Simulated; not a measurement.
# GdSi4, PBE: a self-consistent calculation at fixed positions

Program: an electronic-structure code (development build), plane waves with its own PAW datasets. The cell is a known structure type with other elements put in, then strained and with its atoms displaced. It was generated, and needn't be a real material.

## Input

Lengths are in Å, energies in eV and positions fractional. Keys for the starting density, mixing and convergence are left out.

```yaml
crystal:
  lattice:
    - [-0.028919, 4.27139, 0.014448]
    - [4.266068, -0.028919, -0.038645]
    - [2.165193, 2.103807, -4.99664]
  atoms:
    - { symbol: Gd, position: [0.998642, 0.002515, 0.998689] }
    - { symbol: Si, position: [0.749184, 0.281601, 0.504475] }
    - { symbol: Si, position: [0.267252, 0.770211, 0.502455] }
    - { symbol: Si, position: [0.385162, 0.382468, 0.233457] }
    - { symbol: Si, position: [0.613278, 0.631627, 0.769981] }
kpoints:
  mp_grid: { grid: [5, 5, 4], shift: [0.0, 0.0, 0.5] }
magnetization:
  spin_polarized: true
scf:
  occupations: { method: fermi_dirac }
hamiltonian:
  pseudopotentials: { kind: paw }
  xc: pbe
basis:
  ecutwfc: 420
```

## Result

- Free energy: -11875.7252 eV per cell, -2375.1450 eV per atom (its zero depends on the PAW datasets)
- Energy extrapolated to zero smearing: -11875.6663 eV per cell
- Valence electrons: 34
- k-points at the start of the run: 50
- Spin: collinear
- Total spin moment of the cell: about 7.0 μB

Electrons near each atom are the smooth valence density's integral over a sphere (radii in Å: Gd 1.40, Si 1.40). The spheres may overlap, only waves up to 11 Å⁻¹ are summed, and the values aren't ionic charges. The spin moments are the program's own, from other spheres that don't overlap.

| Atom | Electrons | Spin moment, μB |
|---|---|---|
| Gd 1 | 15.72 | 6.90 |
| Si 2 | 3.37 | 0.00 |
| Si 3 | 3.39 | 0.00 |
| Si 4 | 3.57 | 0.00 |
| Si 5 | 3.59 | 0.00 |

Long-wave Fourier components of the smooth valence density, as its integral over the cell times exp(-iG·r), in electrons:

| h k l | d, Å | Re | Im |
|---|---|---|---|
| 0 0 1 | 4.984 | 9.77 | 0.23 |
| 0 1 1 | 3.948 | 9.82 | 0.05 |
| 1 0 0 | 3.935 | 9.53 | 0.11 |
| 1 0 1 | 3.916 | 10.0 | 0.22 |
| 0 1 0 | 3.896 | 9.76 | -0.05 |
| 1 -1 0 | 3.038 | 10.5 | 0.11 |
| 1 1 1 | 2.998 | 10.5 | 0.45 |
| 0 1 2 | 2.645 | 9.88 | -0.02 |
| 1 0 -1 | 2.631 | 10.0 | 0.01 |
| 1 -1 -1 | 2.615 | 10.6 | 0.34 |
| 1 0 2 | 2.614 | 9.81 | 0.22 |
| 0 1 -1 | 2.598 | 9.86 | -0.25 |
| 1 1 2 | 2.578 | 10.3 | -0.25 |
| 1 -1 1 | 2.574 | 10.2 | 0.41 |

This state isn't known to be the ground state.
